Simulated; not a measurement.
# NaF2H, r2SCAN: a self-consistent calculation at fixed positions

Program: an electronic-structure code (development build), plane waves with its own PAW datasets. The cell matches entry 1010487 of the Crystallography Open Database, at 1.040 times its volume per atom.

## Input

Lengths are in Å, energies in eV and positions fractional. Keys for the starting density, mixing and convergence are left out.

```yaml
crystal:
  lattice:
    - [5.23767974, 0.0, 0.0]
    - [4.02812017, 3.34776887, 0.0]
    - [4.02812017, 1.45537594, 3.01486722]
  atoms:
    - { symbol: Na, position: [0.0, 0.0, 0.0] }
    - { symbol: F, position: [0.4167, 0.4167, 0.4167] }
    - { symbol: F, position: [0.5833, 0.5833, 0.5833] }
    - { symbol: H, position: [0.5, 0.5, 0.5] }
kpoints:
  mp_grid: { grid: [6, 6, 6], shift: [0.0, 0.0, 0.0] }
magnetization:
  spin_polarized: false
scf:
  occupations: { method: gaussian, width: 0.191 }
  lower_state_search: "off"
hamiltonian:
  pseudopotentials: { kind: paw }
  xc: r2scan
basis:
  ecutwfc: 500
```

## Result

- Free energy: -3127.6510 eV per cell, -781.9128 eV per atom (its zero depends on the PAW datasets)
- Energy extrapolated to zero smearing: -3127.6510 eV per cell
- Valence electrons: 24
- k-points at the start of the run: 32
- Spin: not polarised

Electrons near each atom are the smooth valence density's integral over a sphere (radii in Å: Na 1.40, F 0.96, H 0.66). The spheres may overlap, only waves up to 11 Å⁻¹ are summed, and the values aren't ionic charges.

| Atom | Electrons |
|---|---|
| Na 1 | 8.28 |
| F 2 | 6.76 |
| F 3 | 6.76 |
| H 4 | 0.74 |

Long-wave Fourier components of the smooth valence density, as its integral over the cell times exp(-iG·r), in electrons:

| h k l | d, Å | Re | Im |
|---|---|---|---|
| 1 1 1 | 4.818 | 7.03 | 0.00 |
| 0 0 1 | 3.015 | -3.38 | 0.00 |
| 0 1 0 | 3.015 | -3.38 | 0.00 |
| 1 0 0 | 3.015 | -3.38 | 0.00 |
| 0 1 1 | 2.836 | 12.3 | 0.00 |
| 1 0 1 | 2.836 | 12.3 | 0.00 |
| 1 1 0 | 2.836 | 12.3 | 0.00 |
| 2 2 2 | 2.409 | -3.26 | 0.00 |
| 2 1 1 | 2.345 | 1.62 | 0.00 |
| 1 1 2 | 2.345 | 1.62 | 0.00 |
| 1 2 1 | 2.345 | 1.62 | 0.00 |
| 2 2 1 | 2.109 | 12.6 | 0.00 |
| 1 2 2 | 2.109 | 12.6 | 0.00 |
| 2 1 2 | 2.109 | 12.6 | 0.00 |

This state isn't known to be the ground state.
